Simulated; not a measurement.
# NCH5, a composed functional: a self-consistent calculation at fixed positions

Program: an electronic-structure code (development build), plane waves with its own PAW datasets. The system is an isolated atom, molecule or cluster in a periodic box.

## Input

Lengths are in Å, energies in eV and positions fractional. Keys for the starting density, mixing and convergence are left out.

```yaml
crystal:
  lattice:
    - [13.943611, 0.0, 0.0]
    - [0.0, 13.56856, 0.0]
    - [0.0, 0.0, 12.986048]
  atoms:
    - { symbol: "N", position: [0.546719633, 0.521827114, 0.508224466] }
    - { symbol: C, position: [0.455893911, 0.481160531, 0.512493748] }
    - { symbol: H, position: [0.544290032, 0.581494837, 0.471686843] }
    - { symbol: H, position: [0.592751654, 0.467622666, 0.476549428] }
    - { symbol: H, position: [0.407248346, 0.533693137, 0.555751052] }
    - { symbol: H, position: [0.452023128, 0.418505163, 0.562722043] }
    - { symbol: H, position: [0.419338091, 0.461739752, 0.437277957] }
kpoints:
  mp_grid: { grid: [1, 1, 1], shift: [0, 0, 0] }
magnetization:
  spin_polarized: false
scf:
  occupations: { method: fixed }
hamiltonian:
  pseudopotentials: { kind: paw }
  xc:
    exchange: pbe
    correlation: pbe
    exx: { coeff: 0.265, omega: 0.119 }
basis:
  ecutwfc: 420
```

## Result

- Free energy: -715.2406 eV per cell, -102.1772 eV per atom (its zero depends on the PAW datasets)
- Valence electrons: 14
- k-points at the start of the run: 1
- Spin: not polarised

Electrons near each atom are the smooth valence density's integral over a sphere (radii in Å: N 1.02, C 1.06, H 0.66). The spheres may overlap, only waves up to 11 Å⁻¹ are summed, and the values aren't ionic charges.

| Atom | Electrons |
|---|---|
| N 1 | 5.64 |
| C 2 | 4.82 |
| H 3 | 1.13 |
| H 4 | 0.90 |
| H 5 | 0.84 |
| H 6 | 0.91 |
| H 7 | 0.85 |

Long-wave Fourier components of the smooth valence density, as its integral over the cell times exp(-iG·r), in electrons:

| h k l | d, Å | Re | Im |
|---|---|---|---|
| 1 0 0 | 13.944 | -12.8 | -0.13 |
| 0 1 0 | 13.569 | -13.3 | 0.01 |
| 0 0 1 | 12.986 | -13.4 | 0.68 |
| 1 1 0 | 9.724 | 11.7 | 0.09 |
| 1 -1 0 | 9.724 | 12.7 | 0.12 |
| 1 0 1 | 9.503 | 12.4 | -0.58 |
| 1 0 -1 | 9.503 | 12.1 | 0.69 |
| 0 1 1 | 9.382 | 12.8 | -0.68 |
| 0 1 -1 | 9.382 | 12.7 | 0.59 |
| 1 1 1 | 7.784 | -11.4 | 0.61 |
| 1 1 -1 | 7.784 | -11.0 | -0.58 |
| 1 -1 1 | 7.784 | -12.3 | 0.50 |
| 1 -1 -1 | 7.784 | -12.1 | -0.67 |
| 2 0 0 | 6.972 | 9.68 | 0.13 |

This state isn't known to be the ground state.
